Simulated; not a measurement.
# Li2La2Ti2O8, PBE: a self-consistent calculation at fixed positions

Program: an electronic-structure code (development build), plane waves with its own PAW datasets. The cell is strained, with displaced atoms. It was generated, and needn't be a real material.

## Input

Lengths are in Å, energies in eV and positions fractional. Keys for the starting density, mixing and convergence are left out.

```yaml
crystal:
  lattice:
    - [3.812034, -0.01873, 0.044828]
    - [-0.01873, 3.797852, -0.034842]
    - [0.143606, -0.111615, 12.29809]
  atoms:
    - { symbol: Li, position: [0.016047, 0.0329, 0.998022] }
    - { symbol: Li, position: [0.516111, 0.503413, 0.01593] }
    - { symbol: La, position: [0.999142, 0.500168, 0.369423] }
    - { symbol: La, position: [0.534271, 0.974388, 0.627872] }
    - { symbol: Ti, position: [0.011124, 0.520307, 0.782838] }
    - { symbol: Ti, position: [0.479672, 0.980022, 0.203826] }
    - { symbol: O, position: [0.004623, 0.029729, 0.765322] }
    - { symbol: O, position: [0.52255, 0.47889, 0.770922] }
    - { symbol: O, position: [0.526571, 0.499175, 0.254022] }
    - { symbol: O, position: [0.993527, 0.010909, 0.230453] }
    - { symbol: O, position: [0.022484, 0.499511, 0.580077] }
    - { symbol: O, position: [0.474702, 0.983209, 0.410095] }
    - { symbol: O, position: [0.038875, 0.529906, 0.940303] }
    - { symbol: O, position: [0.499252, 0.00638, 0.057097] }
kpoints:
  mp_grid: { grid: [5, 5, 2], shift: [0.0, 0.0, 0.0] }
magnetization:
  spin_polarized: false
scf:
  occupations: { method: fermi_dirac }
  lower_state_search: "off"
hamiltonian:
  pseudopotentials: { kind: paw }
  xc: pbe
basis:
  ecutwfc: 420
```

## Result

- Free energy: -22469.6706 eV per cell, -1604.9765 eV per atom (its zero depends on the PAW datasets)
- Energy extrapolated to zero smearing: -22469.6706 eV per cell
- Valence electrons: 100
- k-points at the start of the run: 26
- Spin: not polarised

Electrons near each atom are the smooth valence density's integral over a sphere (radii in Å: Li 1.40, La 1.40, Ti 1.40, O 0.95). The spheres may overlap, only waves up to 11 Å⁻¹ are summed, and the values aren't ionic charges.

| Atom | Electrons |
|---|---|
| Li 1 | 3.30 |
| Li 2 | 3.33 |
| La 3 | 8.24 |
| La 4 | 8.16 |
| Ti 5 | 12.06 |
| Ti 6 | 12.02 |
| O 7 | 5.77 |
| O 8 | 5.76 |
| O 9 | 5.77 |
| O 10 | 5.76 |
| O 11 | 5.58 |
| O 12 | 5.58 |
| O 13 | 5.64 |
| O 14 | 5.72 |

Long-wave Fourier components of the smooth valence density, as the integral over the cell of the density times exp(-iG·r), in electrons:

| h k l | d, Å | Re | Im |
|---|---|---|---|
| 0 0 1 | 12.294 | 0.14 | -0.38 |
| 0 0 2 | 6.147 | -22.0 | 0.14 |
| 0 0 3 | 4.098 | 1.97 | -1.40 |
| 1 0 0 | 3.811 | 0.18 | -1.64 |
| 0 1 0 | 3.797 | -0.12 | 1.93 |
| 1 0 1 | 3.664 | -0.81 | 16.0 |
| 0 1 -1 | 3.647 | 1.01 | 16.0 |
| 1 0 -1 | 3.616 | 0.01 | -18.0 |
| 0 1 1 | 3.610 | 1.91 | -16.9 |
| 1 0 2 | 3.273 | 0.97 | 11.3 |
| 0 1 -2 | 3.257 | 0.58 | 16.1 |
| 1 0 -2 | 3.206 | -1.92 | -14.5 |
| 0 1 2 | 3.205 | 0.40 | -14.9 |
| 0 0 4 | 3.074 | 16.1 | -2.40 |

This state isn't known to be the ground state.
